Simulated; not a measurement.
# Rh4Sb3, r2SCAN: a self-consistent calculation at fixed positions

Program: an electronic-structure code (development build), plane waves with its own PAW datasets. The cell is a crystal's, with a point defect. It was generated, and needn't be a real material.

## Input

Lengths are in Å, energies in eV and positions fractional. Keys for the starting density, mixing and convergence are left out.

```yaml
crystal:
  lattice:
    - [6.406158, -0.10951, -0.056184]
    - [-0.102922, 6.223676, -0.059042]
    - [-0.034386, -0.038449, 3.844922]
  atoms:
    - { symbol: Rh, position: [0.185887, 0.012328, 0.314653] }
    - { symbol: Rh, position: [0.845668, 0.017515, 0.758619] }
    - { symbol: Rh, position: [0.680878, 0.477543, 0.792707] }
    - { symbol: Rh, position: [0.312778, 0.510723, 0.213641] }
    - { symbol: Sb, position: [0.58103, 0.193355, 0.255502] }
    - { symbol: Sb, position: [0.427481, 0.820787, 0.77492] }
    - { symbol: Sb, position: [0.089921, 0.2838, 0.755293] }
kpoints:
  mp_grid: { grid: [3, 3, 5], shift: [0.0, 0.0, 0.5] }
magnetization:
  spin_polarized: false
scf:
  occupations: { method: methfessel_paxton, width: 0.0236 }
  lower_state_search: "off"
hamiltonian:
  pseudopotentials: { kind: paw }
  xc: r2scan
basis:
  ecutwfc: 500
```

## Result

- Free energy: -45157.5081 eV per cell, -6451.0726 eV per atom (its zero depends on the PAW datasets)
- Energy extrapolated to zero smearing: -45157.5082 eV per cell
- Valence electrons: 113
- k-points at the start of the run: 23
- Spin: not polarised

Electrons near each atom are the smooth valence density's integral over a sphere (radii in Å: Rh 1.40, Sb 1.40). The spheres may overlap, only waves up to 11 Å⁻¹ are summed, and the values aren't ionic charges.

| Atom | Electrons |
|---|---|
| Rh 1 | 16.34 |
| Rh 2 | 16.39 |
| Rh 3 | 16.13 |
| Rh 4 | 16.21 |
| Sb 5 | 13.18 |
| Sb 6 | 13.15 |
| Sb 7 | 13.48 |

Long-wave Fourier components of the smooth valence density, as its integral over the cell times exp(-iG·r), in electrons:

| h k l | d, Å | Re | Im |
|---|---|---|---|
| 1 0 0 | 6.403 | -9.71 | -8.05 |
| 0 1 0 | 6.220 | 7.36 | -17.0 |
| 1 -1 0 | 4.539 | 7.45 | 10.3 |
| 1 1 0 | 4.388 | 20.6 | -10.0 |
| 0 0 1 | 3.844 | 3.56 | 11.3 |
| 1 0 -1 | 3.322 | 21.4 | -5.81 |
| 0 1 -1 | 3.299 | -3.97 | 1.55 |
| 1 0 1 | 3.269 | -30.2 | 13.9 |
| 0 1 1 | 3.241 | -14.3 | 1.19 |
| 2 0 0 | 3.201 | -12.5 | -7.19 |
| 0 2 0 | 3.110 | 22.4 | 2.21 |
| 1 -1 1 | 2.936 | -18.4 | 8.09 |
| 1 -1 -1 | 2.931 | 16.7 | 2.28 |
| 1 1 -1 | 2.930 | -22.4 | 4.75 |

This state isn't known to be the ground state.
